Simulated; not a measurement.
# CdY, a composed functional: a self-consistent calculation at fixed positions

Program: an electronic-structure code (development build), plane waves with its own PAW datasets. The cell is a known structure type with other elements put in, at an estimated volume. It was generated, and needn't be a real material.

## Input

Lengths are in Å, energies in eV and positions fractional. Keys for the starting density, mixing and convergence are left out.

```yaml
crystal:
  lattice:
    - [3.738336, 0.0, 0.0]
    - [0.0, 3.738336, 0.0]
    - [0.0, 0.0, 3.738336]
  atoms:
    - { symbol: Cd, position: [0.0, 0.0, 0.0] }
    - { symbol: "Y", position: [0.5, 0.5, 0.5] }
kpoints:
  mp_grid: { grid: [5, 5, 5], shift: [0.0, 0.0, 0.0] }
magnetization:
  spin_polarized: false
scf:
  occupations: { method: fermi_dirac }
  lower_state_search: "off"
hamiltonian:
  pseudopotentials: { kind: paw }
  xc: { exchange: r2scan, correlation: pbe }
basis:
  ecutwfc: 500
```

## Result

- Free energy: -12127.7598 eV per cell, -6063.8799 eV per atom (its zero depends on the PAW datasets)
- Energy extrapolated to zero smearing: -12127.7241 eV per cell
- Valence electrons: 31
- k-points at the start of the run: 10
- Spin: not polarised

Electrons near each atom are the smooth valence density's integral over a sphere (radii in Å: Cd 1.40, Y 1.40). The spheres may overlap, only waves up to 11 Å⁻¹ are summed, and the values aren't ionic charges.

| Atom | Electrons |
|---|---|
| Cd 1 | 18.82 |
| Y 2 | 8.77 |

Long-wave Fourier components of the smooth valence density, as its integral over the cell times exp(-iG·r), in electrons:

| h k l | d, Å | Re | Im |
|---|---|---|---|
| 0 0 1 | 3.738 | 8.87 | 0.00 |
| 0 1 0 | 3.738 | 8.87 | 0.00 |
| 1 0 0 | 3.738 | 8.87 | 0.00 |
| 0 1 1 | 2.643 | 16.6 | 0.00 |
| 0 1 -1 | 2.643 | 16.6 | 0.00 |
| 1 0 1 | 2.643 | 16.6 | 0.00 |
| 1 0 -1 | 2.643 | 16.6 | 0.00 |
| 1 1 0 | 2.643 | 16.6 | 0.00 |
| 1 -1 0 | 2.643 | 16.6 | 0.00 |
| 1 1 1 | 2.158 | 6.66 | 0.00 |
| 1 1 -1 | 2.158 | 6.66 | 0.00 |
| 1 -1 1 | 2.158 | 6.66 | 0.00 |
| 1 -1 -1 | 2.158 | 6.66 | 0.00 |
| 0 0 2 | 1.869 | 11.0 | 0.00 |

This state isn't known to be the ground state.
